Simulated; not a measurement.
# CoO3Y, r2SCAN +U: a self-consistent calculation at fixed positions

Program: an electronic-structure code (development build), plane waves with its own PAW datasets. The cell is a known structure type with other elements put in, at an estimated volume. It was generated, and needn't be a real material.

## Input

Lengths are in Å, energies in eV and positions fractional. Keys for the starting density, mixing and convergence are left out.

```yaml
crystal:
  lattice:
    - [3.88363173, 0.0, 0.0]
    - [0.0, 3.88363173, 0.0]
    - [0.0, 0.0, 3.88363173]
  atoms:
    - { symbol: Co, position: [0.0, 0.0, 0.0], spin: 4.0 }
    - { symbol: O, position: [0.5, 0.0, 0.0] }
    - { symbol: O, position: [0.0, 0.5, 0.0] }
    - { symbol: O, position: [0.0, 0.0, 0.5] }
    - { symbol: "Y", position: [0.5, 0.5, 0.5] }
kpoints:
  mp_grid: { grid: [5, 5, 5], shift: [0.0, 0.0, 0.0] }
magnetization:
  spin_polarized: true
scf:
  occupations: { method: fermi_dirac }
hamiltonian:
  pseudopotentials: { kind: paw }
  xc: r2scan
  hubbard:
    projectors: all-electron-ortho-atomic
    sites: [{ species: Co, l: d, u_eff: 2.38 }]
basis:
  ecutwfc: 500
```

## Result

- Free energy: -10699.5367 eV per cell, -2139.9073 eV per atom (its zero depends on the PAW datasets)
- Energy extrapolated to zero smearing: -10699.5219 eV per cell
- Valence electrons: 46
- k-points at the start of the run: 63 (the crystal's symmetry wasn't imposed)
- Spin: collinear
- Total spin moment of the cell: about 2.0 μB

Electrons near each atom are the smooth valence density's integral over a sphere (radii in Å: Co 1.39, O 0.95, Y 1.40). The spheres may overlap, only waves up to 11 Å⁻¹ are summed, and the values aren't ionic charges. The spin moments are the program's own, from other spheres that don't overlap.

| Atom | Electrons | Spin moment, μB |
|---|---|---|
| Co 1 | 17.50 | 2.01 |
| O 2 | 5.70 | -0.06 |
| O 3 | 5.70 | -0.06 |
| O 4 | 5.70 | -0.06 |
| Y 5 | 8.48 | 0.00 |

Eigenvalues of the Hubbard occupation matrices (spin up; spin down):

- Co 1 3d: 0.81 0.81 1.00 1.00 1.00; 0.09 0.21 0.21 0.99 0.99

Long-wave Fourier components of the smooth valence density, as its integral over the cell times exp(-iG·r), in electrons:

| h k l | d, Å | Re | Im |
|---|---|---|---|
| 0 0 1 | 3.884 | 12.4 | 0.00 |
| 0 1 0 | 3.884 | 12.4 | 0.00 |
| 1 0 0 | 3.884 | 12.4 | 0.00 |
| 0 1 1 | 2.746 | 12.2 | 0.00 |
| 0 1 -1 | 2.746 | 12.2 | 0.00 |
| 1 0 1 | 2.746 | 12.2 | 0.00 |
| 1 0 -1 | 2.746 | 12.2 | 0.00 |
| 1 1 0 | 2.746 | 12.2 | 0.00 |
| 1 -1 0 | 2.746 | 12.2 | 0.00 |
| 1 1 1 | 2.242 | -3.55 | 0.00 |
| 1 1 -1 | 2.242 | -3.59 | 0.00 |
| 1 -1 1 | 2.242 | -3.59 | 0.00 |
| 1 -1 -1 | 2.242 | -3.59 | 0.00 |
| 0 0 2 | 1.942 | 20.6 | 0.00 |

This state isn't known to be the ground state.
